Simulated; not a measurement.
# CeNi5, PBE: a self-consistent calculation at fixed positions

Program: an electronic-structure code (development build), plane waves with its own PAW datasets. The cell matches entry 1524202 of the Crystallography Open Database, at 1.019 times its volume per atom.

## Input

Lengths are in Å, energies in eV and positions fractional. Keys for the starting density, mixing and convergence are left out.

```yaml
crystal:
  lattice:
    - [4.910415, 0.0, 0.0]
    - [-2.455208, 4.252546, 0.0]
    - [0.0, 0.0, 4.019717]
  atoms:
    - { symbol: Ce, position: [0.0, 0.0, 0.0] }
    - { symbol: Ni, position: [0.3333, 0.6667, 0.0] }
    - { symbol: Ni, position: [0.6666, 0.3333, 0.0] }
    - { symbol: Ni, position: [0.5, 0.0, 0.5] }
    - { symbol: Ni, position: [0.5, 0.5, 0.5] }
    - { symbol: Ni, position: [0.0, 0.5, 0.5] }
kpoints:
  mp_grid: { grid: [4, 4, 5], shift: [0.0, 0.0, 0.5] }
magnetization:
  spin_polarized: false
scf:
  occupations: { method: fermi_dirac }
  lower_state_search: "off"
hamiltonian:
  pseudopotentials: { kind: paw }
  xc: pbe
basis:
  ecutwfc: 420
```

## Result

- Free energy: -35776.3686 eV per cell, -5962.7281 eV per atom (its zero depends on the PAW datasets)
- Energy extrapolated to zero smearing: -35776.2318 eV per cell
- Valence electrons: 102
- k-points at the start of the run: 21
- Spin: not polarised

Electrons near each atom are the smooth valence density's integral over a sphere (radii in Å: Ce 1.40, Ni 1.38). The spheres may overlap, only waves up to 11 Å⁻¹ are summed, and the values aren't ionic charges.

| Atom | Electrons |
|---|---|
| Ce 1 | 9.40 |
| Ni 2 | 17.91 |
| Ni 3 | 17.91 |
| Ni 4 | 17.88 |
| Ni 5 | 17.88 |
| Ni 6 | 17.88 |

Long-wave Fourier components of the smooth valence density, as its integral over the cell times exp(-iG·r), in electrons:

| h k l | d, Å | Re | Im |
|---|---|---|---|
| 0 1 0 | 4.253 | -23.9 | 0.00 |
| 1 0 0 | 4.253 | -23.9 | 0.00 |
| 1 -1 0 | 4.253 | -23.9 | 0.00 |
| 0 0 1 | 4.020 | -8.41 | 0.00 |
| 0 1 1 | 2.921 | 4.35 | 0.00 |
| 0 1 -1 | 2.921 | 4.35 | 0.00 |
| 1 0 1 | 2.921 | 4.34 | 0.00 |
| 1 0 -1 | 2.921 | 4.34 | 0.00 |
| 1 -1 1 | 2.921 | 4.34 | 0.00 |
| 1 -1 -1 | 2.921 | 4.34 | 0.00 |
| 1 -2 0 | 2.455 | 15.0 | 0.01 |
| 1 1 0 | 2.455 | 15.0 | 0.01 |
| 2 -1 0 | 2.455 | 15.0 | 0.02 |
| 0 2 0 | 2.126 | 23.8 | 0.00 |

This state isn't known to be the ground state.
